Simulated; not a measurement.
# Ga4W2, r2SCANh: a self-consistent calculation at fixed positions

Program: an electronic-structure code (development build), plane waves with its own PAW datasets. The cell is a known structure type with other elements put in, at an estimated volume. It was generated, and needn't be a real material.

## Input

Lengths are in Å, energies in eV and positions fractional. Keys for the starting density, mixing and convergence are left out.

```yaml
crystal:
  lattice:
    - [0.0, 3.20877713, 0.0]
    - [4.30470517, -1.60438857, 0.0]
    - [-0.59623675, 1.60438857, -6.59034055]
  atoms:
    - { symbol: Ga, position: [0.138, 0.2519, 0.9759] }
    - { symbol: Ga, position: [0.862, 0.7481, 0.0241] }
    - { symbol: Ga, position: [0.5988, 0.8008, 0.6032] }
    - { symbol: Ga, position: [0.4012, 0.1992, 0.3968] }
    - { symbol: W, position: [0.8418, 0.3901, 0.7065], spin: 1.0 }
    - { symbol: W, position: [0.1582, 0.6099, 0.2935], spin: 1.0 }
kpoints:
  mp_grid: { grid: [4, 3, 2], shift: [0, 0, 0] }
magnetization:
  spin_polarized: true
scf:
  occupations: { method: fermi_dirac }
hamiltonian:
  pseudopotentials: { kind: paw }
  xc: r2scanh
basis:
  ecutwfc: 500
```

## Result

The hybrid ran on the mesh above. Its free energy and density were then corrected to a 6×4×3 mesh, by adding the change that an r2SCAN run showed between the two meshes.

- Free energy: -35945.2627 eV per cell, -5990.8771 eV per atom (its zero depends on the PAW datasets)
- Valence electrons: 80
- k-points at the start of the run: 14
- Spin: collinear
- Total spin moment of the cell: about 0.7 μB

Electrons near each atom are the smooth valence density's integral over a sphere (radii in Å: Ga 1.40, W 1.40). The spheres may overlap, only waves up to 11 Å⁻¹ are summed, and the values aren't ionic charges. The spin moments are the program's own, from other spheres that don't overlap.

| Atom | Electrons | Spin moment, μB |
|---|---|---|
| Ga 1 | 12.64 | 0.02 |
| Ga 2 | 12.64 | 0.02 |
| Ga 3 | 12.54 | 0.01 |
| Ga 4 | 12.54 | 0.01 |
| W 5 | 12.78 | 0.17 |
| W 6 | 12.78 | 0.17 |

Long-wave Fourier components of the smooth valence density, as its integral over the cell times exp(-iG·r), in electrons:

| h k l | d, Å | Re | Im |
|---|---|---|---|
| 0 0 1 | 6.590 | -2.01 | 0.00 |
| 0 1 0 | 4.287 | -9.10 | 0.00 |
| 0 1 -1 | 3.752 | -4.15 | 0.00 |
| 0 1 1 | 3.454 | 0.61 | 0.00 |
| 0 0 2 | 3.295 | 9.43 | 0.00 |
| 1 0 0 | 2.950 | 4.90 | 0.00 |
| 1 -1 1 | 2.950 | 4.89 | 0.00 |
| 1 0 1 | 2.910 | 5.27 | 0.00 |
| 1 -1 0 | 2.910 | 5.27 | 0.00 |
| 0 1 -2 | 2.734 | -6.68 | 0.00 |
| 1 0 -1 | 2.518 | 32.6 | 0.00 |
| 1 -1 2 | 2.518 | 32.6 | 0.00 |
| 0 1 2 | 2.506 | 24.7 | 0.00 |
| 1 0 2 | 2.445 | 18.7 | 0.00 |

This state isn't known to be the ground state.
